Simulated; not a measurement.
# B4Zr2, a composed functional: a self-consistent calculation at fixed positions

Program: an electronic-structure code (development build), plane waves with its own PAW datasets. The cell is a known structure type with other elements put in, at an estimated volume. It was generated, and needn't be a real material.

## Input

Lengths are in Å, energies in eV and positions fractional. Keys for the starting density, mixing and convergence are left out.

```yaml
crystal:
  lattice:
    - [3.198906, 0.0, 0.0]
    - [1.599453, -6.359401, 0.0]
    - [0.0, 0.0, -3.169558]
  atoms:
    - { symbol: B, position: [0.4478, 0.1044, 0.75] }
    - { symbol: B, position: [0.5522, 0.8956, 0.25] }
    - { symbol: Zr, position: [0.1054, 0.7892, 0.75] }
    - { symbol: Zr, position: [0.8946, 0.2108, 0.25] }
    - { symbol: B, position: [0.7504, 0.4992, 0.75] }
    - { symbol: B, position: [0.2496, 0.5008, 0.25] }
kpoints:
  mp_grid: { grid: [6, 3, 6], shift: [0.5, 0.0, 0.5] }
magnetization:
  spin_polarized: false
scf:
  occupations: { method: gaussian, width: 0.0586 }
  lower_state_search: "off"
hamiltonian:
  pseudopotentials: { kind: paw }
  xc: { exchange: rpbe, correlation: pbe }
basis:
  ecutwfc: 420
```

## Result

- Free energy: -9007.1018 eV per cell, -1501.1836 eV per atom (its zero depends on the PAW datasets)
- Energy extrapolated to zero smearing: -9007.0974 eV per cell
- Valence electrons: 36
- k-points at the start of the run: 27
- Spin: not polarised

Electrons near each atom are the smooth valence density's integral over a sphere (radii in Å: B 1.15, Zr 1.40). The spheres may overlap, only waves up to 11 Å⁻¹ are summed, and the values aren't ionic charges.

| Atom | Electrons |
|---|---|
| B 1 | 2.99 |
| B 2 | 2.99 |
| Zr 3 | 10.61 |
| Zr 4 | 10.61 |
| B 5 | 2.67 |
| B 6 | 2.67 |

Long-wave Fourier components of the smooth valence density, as its integral over the cell times exp(-iG·r), in electrons:

| h k l | d, Å | Re | Im |
|---|---|---|---|
| 0 1 0 | 6.359 | 3.90 | 0.00 |
| 0 2 0 | 3.180 | -7.66 | 0.00 |
| 1 0 0 | 3.102 | 7.04 | 0.00 |
| 1 1 0 | 3.102 | 7.04 | 0.00 |
| 0 1 1 | 2.837 | -9.18 | 0.00 |
| 0 1 -1 | 2.837 | 9.18 | 0.00 |
| 1 2 0 | 2.554 | -4.97 | 0.00 |
| 1 -1 0 | 2.554 | -4.96 | 0.00 |
| 0 2 1 | 2.245 | -2.29 | 0.00 |
| 0 2 -1 | 2.245 | 2.29 | 0.00 |
| 1 0 1 | 2.217 | 3.86 | 0.00 |
| 1 0 -1 | 2.217 | -3.86 | 0.00 |
| 1 1 1 | 2.217 | -3.86 | 0.00 |
| 1 1 -1 | 2.217 | 3.86 | 0.00 |

This state isn't known to be the ground state.
